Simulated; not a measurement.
# CuS, a composed functional: a self-consistent calculation at fixed positions

Program: an electronic-structure code (development build), plane waves with its own PAW datasets. The cell is a known structure type with other elements put in, at an estimated volume. It was generated, and needn't be a real material.

## Input

Lengths are in Å, energies in eV and positions fractional. Keys for the starting density, mixing and convergence are left out.

```yaml
crystal:
  lattice:
    - [0.0, 2.664858, 2.664858]
    - [2.664858, 0.0, 2.664858]
    - [2.664858, 2.664858, 0.0]
  atoms:
    - { symbol: Cu, position: [0.0, 0.0, 0.0], spin: 1.0 }
    - { symbol: S, position: [0.25, 0.25, 0.25] }
kpoints:
  mp_grid: { grid: [4, 4, 4], shift: [0, 0, 0] }
magnetization:
  spin_polarized: true
scf:
  occupations: { method: fermi_dirac }
hamiltonian:
  pseudopotentials: { kind: paw }
  xc:
    exchange: pbe
    correlation: pbe
    exx: [{ coeff: 0.165, omega: 0.742 }, { coeff: 0.044 }]
basis:
  ecutwfc: 420
```

## Result

The hybrid ran on the mesh above. Its free energy and density were then corrected to a 6×6×6 mesh, by adding the change that a PBE run showed between the two meshes.

- Free energy: -7527.1271 eV per cell, -3763.5636 eV per atom (its zero depends on the PAW datasets)
- Valence electrons: 25
- k-points at the start of the run: 8
- Spin: collinear, with every site's spin moment under 0.01 μB

Electrons near each atom are the smooth valence density's integral over a sphere (radii in Å: Cu 1.40, S 1.32). The spheres may overlap, only waves up to 11 Å⁻¹ are summed, and the values aren't ionic charges.

| Atom | Electrons |
|---|---|
| Cu 1 | 18.71 |
| S 2 | 5.32 |

Long-wave Fourier components of the smooth valence density, as its integral over the cell times exp(-iG·r), in electrons:

| h k l | d, Å | Re | Im |
|---|---|---|---|
| 0 0 1 | 3.077 | 14.7 | -2.69 |
| 0 1 0 | 3.077 | 14.7 | -2.69 |
| 1 0 0 | 3.077 | 14.7 | -2.69 |
| 1 1 1 | 3.077 | 14.7 | 2.69 |
| 0 1 1 | 2.665 | 11.7 | 0.00 |
| 1 0 1 | 2.665 | 11.7 | 0.00 |
| 1 1 0 | 2.665 | 11.7 | 0.00 |
| 0 1 -1 | 1.884 | 11.4 | 0.00 |
| 1 0 -1 | 1.884 | 11.4 | 0.00 |
| 1 1 2 | 1.884 | 11.4 | 0.00 |
| 1 -1 0 | 1.884 | 11.4 | 0.00 |
| 1 2 1 | 1.884 | 11.4 | 0.00 |
| 2 1 1 | 1.884 | 11.4 | 0.00 |
| 0 1 2 | 1.607 | 9.29 | 0.09 |

This state isn't known to be the ground state.
